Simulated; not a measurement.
# Rh3YSi, a composed functional: a self-consistent calculation at fixed positions

Program: an electronic-structure code (development build), plane waves with its own PAW datasets. The cell is a known structure type with other elements put in, at an estimated volume. It was generated, and needn't be a real material.

## Input

Lengths are in Å, energies in eV and positions fractional. Keys for the starting density, mixing and convergence are left out.

```yaml
crystal:
  lattice:
    - [4.350321, 0.0, 0.0]
    - [0.0, 4.350321, 0.0]
    - [0.0, 0.0, 4.350321]
  atoms:
    - { symbol: Rh, position: [0.0, 0.5, 0.5] }
    - { symbol: Rh, position: [0.5, 0.0, 0.5] }
    - { symbol: Rh, position: [0.5, 0.5, 0.0] }
    - { symbol: "Y", position: [0.0, 0.0, 0.0] }
    - { symbol: Si, position: [0.5, 0.5, 0.5] }
kpoints:
  mp_grid: { grid: [3, 3, 3], shift: [0, 0, 0] }
magnetization:
  spin_polarized: false
scf:
  occupations: { method: fermi_dirac }
hamiltonian:
  pseudopotentials: { kind: paw }
  xc:
    exchange: pbe
    correlation: pbe
    exx: { coeff: 0.176, omega: 0.137 }
basis:
  ecutwfc: 420
```

## Result

The hybrid ran on the mesh above. Its free energy and density were then corrected to a 4×4×4 mesh, by adding the change that a PBE run showed between the two meshes.

- Free energy: -23702.9596 eV per cell, -4740.5919 eV per atom (its zero depends on the PAW datasets)
- Valence electrons: 66
- k-points at the start of the run: 4
- Spin: not polarised

Electrons near each atom are the smooth valence density's integral over a sphere (radii in Å: Rh 1.40, Y 1.40, Si 1.40). The spheres may overlap, only waves up to 11 Å⁻¹ are summed, and the values aren't ionic charges.

| Atom | Electrons |
|---|---|
| Rh 1 | 16.60 |
| Rh 2 | 16.60 |
| Rh 3 | 16.60 |
| Y 4 | 8.77 |
| Si 5 | 5.40 |

Long-wave Fourier components of the smooth valence density, as its integral over the cell times exp(-iG·r), in electrons:

| h k l | d, Å | Re | Im |
|---|---|---|---|
| 0 0 1 | 4.350 | -8.41 | 0.00 |
| 0 1 0 | 4.350 | -8.41 | 0.00 |
| 1 0 0 | 4.350 | -8.41 | 0.00 |
| 0 1 1 | 3.076 | -4.52 | 0.00 |
| 0 1 -1 | 3.076 | -4.52 | 0.00 |
| 1 0 1 | 3.076 | -4.52 | 0.00 |
| 1 0 -1 | 3.076 | -4.52 | 0.00 |
| 1 1 0 | 3.076 | -4.52 | 0.00 |
| 1 -1 0 | 3.076 | -4.52 | 0.00 |
| 1 1 1 | 2.512 | 30.6 | 0.00 |
| 1 1 -1 | 2.512 | 30.6 | 0.00 |
| 1 -1 1 | 2.512 | 30.6 | 0.00 |
| 1 -1 -1 | 2.512 | 30.6 | 0.00 |
| 0 0 2 | 2.175 | 26.1 | 0.00 |

This state isn't known to be the ground state.
